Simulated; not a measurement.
# As, a composed functional: a self-consistent calculation at fixed positions

Program: an electronic-structure code (development build), plane waves with its own PAW datasets. The system is an isolated atom, molecule or cluster in a periodic box.

## Input

Lengths are in Å, energies in eV and positions fractional. Keys for the starting density, mixing and convergence are left out.

```yaml
crystal:
  lattice:
    - [10.843002, 0.0, 0.0]
    - [0.0, 11.196029, 0.0]
    - [0.0, 0.0, 11.898608]
  atoms:
    - { symbol: As, position: [0.866697, 0.224857, 0.485762] }
kpoints:
  mp_grid: { grid: [1, 1, 1], shift: [0.0, 0.0, 0.0] }
magnetization:
  spin_polarized: false
scf:
  occupations: { method: fermi_dirac }
  lower_state_search: "off"
hamiltonian:
  pseudopotentials: { kind: paw }
  xc: { exchange: pbe, correlation: pbe }
basis:
  ecutwfc: 420
```

## Result

- Free energy: -4851.8838 eV per cell, -4851.8838 eV per atom (its zero depends on the PAW datasets)
- Energy extrapolated to zero smearing: -4851.6758 eV per cell
- Valence electrons: 15
- k-points at the start of the run: 1
- Spin: not polarised

Electrons near each atom are the smooth valence density's integral over a sphere (radii in Å: As 1.40). The spheres may overlap, only waves up to 11 Å⁻¹ are summed, and the values aren't ionic charges.

| Atom | Electrons |
|---|---|
| As 1 | 13.43 |

Long-wave Fourier components of the smooth valence density, as its integral over the cell times exp(-iG·r), in electrons:

| h k l | d, Å | Re | Im |
|---|---|---|---|
| 0 0 1 | 11.899 | -14.4 | -1.30 |
| 0 1 0 | 11.196 | 2.27 | -14.3 |
| 1 0 0 | 10.843 | 9.64 | 10.7 |
| 0 1 1 | 8.154 | -3.42 | 13.6 |
| 0 1 -1 | 8.154 | -0.96 | 13.9 |
| 1 0 1 | 8.014 | -8.37 | -11.2 |
| 1 0 -1 | 8.014 | -10.2 | -9.49 |
| 1 1 0 | 7.789 | 11.7 | -7.55 |
| 1 -1 0 | 7.789 | -8.73 | 10.8 |
| 1 1 1 | 6.517 | -11.9 | 6.29 |
| 1 1 -1 | 6.517 | -10.6 | 8.31 |
| 1 -1 1 | 6.517 | 9.37 | -9.68 |
| 1 -1 -1 | 6.517 | 7.50 | -11.2 |
| 0 0 2 | 5.949 | 13.0 | 2.35 |

This state isn't known to be the ground state.
